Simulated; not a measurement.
# Si, PBE: a self-consistent calculation at fixed positions

Program: an electronic-structure code (development build), plane waves with its own PAW datasets. The system is an isolated atom, molecule or cluster in a periodic box.

## Input

Lengths are in Å, energies in eV and positions fractional. Keys for the starting density, mixing and convergence are left out.

```yaml
crystal:
  lattice:
    - [8.129837, 0.0, 0.0]
    - [0.0, 8.208439, 0.0]
    - [0.0, 0.0, 5.897455]
  atoms:
    - { symbol: Si, position: [0.462748, 0.38348, 0.344641] }
kpoints:
  mp_grid: { grid: [1, 1, 1], shift: [0.0, 0.0, 0.0] }
magnetization:
  spin_polarized: false
scf:
  occupations: { method: fermi_dirac }
  lower_state_search: "off"
hamiltonian:
  pseudopotentials: { kind: paw }
  xc: pbe
basis:
  ecutwfc: 420
```

## Result

- Free energy: -630.7226 eV per cell, -630.7226 eV per atom (its zero depends on the PAW datasets)
- Energy extrapolated to zero smearing: -630.5373 eV per cell
- Valence electrons: 4
- k-points at the start of the run: 1
- Spin: not polarised

Electrons near each atom are the smooth valence density's integral over a sphere (radii in Å: Si 1.40). The spheres may overlap, only waves up to 11 Å⁻¹ are summed, and the values aren't ionic charges.

| Atom | Electrons |
|---|---|
| Si 1 | 2.54 |

Long-wave Fourier components of the smooth valence density, as its integral over the cell times exp(-iG·r), in electrons:

| h k l | d, Å | Re | Im |
|---|---|---|---|
| 0 1 0 | 8.208 | -2.42 | -2.17 |
| 1 0 0 | 8.130 | -3.15 | -0.75 |
| 0 0 1 | 5.897 | -1.58 | -2.34 |
| 1 1 0 | 5.776 | 1.51 | 2.18 |
| 1 -1 0 | 5.776 | 2.33 | -1.27 |
| 0 1 1 | 4.790 | -0.32 | 2.30 |
| 0 1 -1 | 4.790 | 2.26 | -0.56 |
| 1 0 1 | 4.774 | 0.82 | 2.17 |
| 1 0 -1 | 4.774 | 1.71 | -1.57 |
| 1 1 1 | 4.127 | 0.69 | -1.78 |
| 1 1 -1 | 4.127 | -1.91 | 0.02 |
| 1 -1 1 | 4.127 | -1.70 | -0.88 |
| 1 -1 -1 | 4.127 | -0.18 | 1.90 |
| 0 2 0 | 4.104 | 0.19 | 1.78 |

This state isn't known to be the ground state.
